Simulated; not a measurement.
# KClO4, Hartree-Fock: a self-consistent calculation at fixed positions

Program: an electronic-structure code (development build), plane waves with its own PAW datasets. The cell is a known structure type with other elements put in, at an estimated volume. It was generated, and needn't be a real material.

## Input

Lengths are in Å, energies in eV and positions fractional. Keys for the starting density, mixing and convergence are left out.

```yaml
crystal:
  lattice:
    - [0.0, 3.821609, 3.821609]
    - [3.821609, 0.0, 3.821609]
    - [3.821609, 3.821609, 0.0]
  atoms:
    - { symbol: K, position: [0.5, 0.5, 0.5] }
    - { symbol: Cl, position: [0.0, 0.0, 0.0] }
    - { symbol: O, position: [0.127, 0.127, 0.127] }
    - { symbol: O, position: [0.619, 0.127, 0.127] }
    - { symbol: O, position: [0.127, 0.127, 0.619] }
    - { symbol: O, position: [0.127, 0.619, 0.127] }
kpoints:
  mp_grid: { grid: [2, 2, 2], shift: [0, 0, 0] }
magnetization:
  spin_polarized: false
scf:
  occupations: { method: gaussian, width: 0.1363 }
hamiltonian:
  pseudopotentials: { kind: paw }
  xc: hf
basis:
  ecutwfc: 420
```

## Result

The hybrid ran on the mesh above. Its free energy and density were then corrected to a 4×4×4 mesh, by adding the change that a PBE run showed between the two meshes.

- Free energy: -4811.6882 eV per cell, -801.9480 eV per atom (its zero depends on the PAW datasets)
- Valence electrons: 40
- k-points at the start of the run: 3
- Spin: not polarised

Electrons near each atom are the smooth valence density's integral over a sphere (radii in Å: K 1.40, Cl 1.28, O 0.95). The spheres may overlap, only waves up to 11 Å⁻¹ are summed, and the values aren't ionic charges.

| Atom | Electrons |
|---|---|
| K 1 | 7.77 |
| Cl 2 | 7.38 |
| O 3 | 5.60 |
| O 4 | 5.60 |
| O 5 | 5.60 |
| O 6 | 5.60 |

Long-wave Fourier components of the smooth valence density, as its integral over the cell times exp(-iG·r), in electrons:

| h k l | d, Å | Re | Im |
|---|---|---|---|
| 0 1 0 | 4.413 | 5.10 | -7.75 |
| 1 0 0 | 4.413 | 5.10 | -7.75 |
| 1 1 1 | 4.413 | 5.10 | 7.75 |
| 0 0 1 | 4.413 | 5.10 | -7.75 |
| 0 1 1 | 3.822 | 9.58 | 0.00 |
| 1 0 1 | 3.822 | 9.58 | 0.00 |
| 1 1 0 | 3.822 | 9.58 | 0.00 |
| 1 1 2 | 2.702 | 6.75 | 0.00 |
| 1 2 1 | 2.702 | 6.75 | 0.00 |
| 1 -1 0 | 2.702 | 6.75 | 0.00 |
| 2 1 1 | 2.702 | 6.75 | 0.00 |
| 0 1 -1 | 2.702 | 6.75 | 0.00 |
| 1 0 -1 | 2.702 | 6.75 | 0.00 |
| 0 2 1 | 2.304 | -6.98 | -5.15 |

This state isn't known to be the ground state.
